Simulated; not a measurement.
# Pr4S8Cu4, a composed functional: a self-consistent calculation at fixed positions

Program: an electronic-structure code (development build), plane waves with its own PAW datasets. The cell is a known structure type with other elements put in, then strained and with its atoms displaced. It was generated, and needn't be a real material.

## Input

Lengths are in Å, energies in eV and positions fractional. Keys for the starting density, mixing and convergence are left out.

```yaml
crystal:
  lattice:
    - [6.912651, -0.122293, -0.030925]
    - [-0.134926, 7.479313, -0.003991]
    - [-1.126996, 0.015628, 6.853075]
  atoms:
    - { symbol: Pr, position: [0.795363, 0.05901, 0.206567] }
    - { symbol: Pr, position: [0.183527, 0.592952, 0.297576] }
    - { symbol: Pr, position: [0.176519, 0.928964, 0.807098] }
    - { symbol: Pr, position: [0.83635, 0.434034, 0.703233] }
    - { symbol: S, position: [0.439025, 0.624818, 0.708677] }
    - { symbol: S, position: [0.57029, 0.103648, 0.800274] }
    - { symbol: S, position: [0.617151, 0.395656, 0.305858] }
    - { symbol: S, position: [0.406245, 0.885913, 0.217663] }
    - { symbol: Cu, position: [0.414464, 0.163711, 0.421989] }
    - { symbol: Cu, position: [0.578949, 0.661937, 0.084131] }
    - { symbol: Cu, position: [0.572801, 0.831744, 0.563509] }
    - { symbol: Cu, position: [0.407255, 0.341882, 0.938501] }
    - { symbol: S, position: [0.065859, 0.247533, 0.508307] }
    - { symbol: S, position: [0.898759, 0.729848, 0.970885] }
    - { symbol: S, position: [0.896111, 0.773173, 0.505982] }
    - { symbol: S, position: [0.095837, 0.272318, 0.97589] }
kpoints:
  mp_grid: { grid: [3, 3, 3], shift: [0.0, 0.0, 0.5] }
magnetization:
  spin_polarized: false
scf:
  occupations: { method: fermi_dirac }
  lower_state_search: "off"
hamiltonian:
  pseudopotentials: { kind: paw }
  xc: { exchange: rpbe, correlation: pbe }
basis:
  ecutwfc: 420
```

## Result

- Free energy: -61561.3689 eV per cell, -3847.5856 eV per atom (its zero depends on the PAW datasets)
- Energy extrapolated to zero smearing: -61560.3383 eV per cell
- Valence electrons: 176
- k-points at the start of the run: 14
- Spin: not polarised

Electrons near each atom are the smooth valence density's integral over a sphere (radii in Å: Pr 1.40, S 1.32, Cu 1.40). The spheres may overlap, only waves up to 11 Å⁻¹ are summed, and the values aren't ionic charges.

| Atom | Electrons |
|---|---|
| Pr 1 | 10.32 |
| Pr 2 | 10.33 |
| Pr 3 | 10.34 |
| Pr 4 | 10.41 |
| S 5 | 5.43 |
| S 6 | 5.30 |
| S 7 | 5.32 |
| S 8 | 5.43 |
| Cu 9 | 18.22 |
| Cu 10 | 18.37 |
| Cu 11 | 18.63 |
| Cu 12 | 18.40 |
| S 13 | 5.35 |
| S 14 | 5.38 |
| S 15 | 5.40 |
| S 16 | 5.42 |

Long-wave Fourier components of the smooth valence density, as its integral over the cell times exp(-iG·r), in electrons:

| h k l | d, Å | Re | Im |
|---|---|---|---|
| 0 1 0 | 7.476 | -0.56 | 3.58 |
| 0 0 1 | 6.848 | -0.47 | -1.75 |
| 1 0 0 | 6.813 | -44.8 | -0.41 |
| 1 0 -1 | 5.291 | -1.11 | -8.74 |
| 1 -1 0 | 5.127 | 16.6 | 1.72 |
| 0 1 -1 | 5.053 | -21.2 | -0.62 |
| 0 1 1 | 5.046 | -18.7 | -2.41 |
| 1 1 0 | 4.949 | -19.9 | -2.74 |
| 1 0 1 | 4.471 | 1.55 | 3.18 |
| 1 -1 -1 | 4.374 | 16.7 | -1.85 |
| 1 1 -1 | 4.266 | 11.2 | 5.80 |
| 1 -1 1 | 3.879 | 36.0 | 0.17 |
| 1 1 1 | 3.797 | 35.0 | 1.76 |
| 0 2 0 | 3.738 | -23.3 | 0.29 |

This state isn't known to be the ground state.
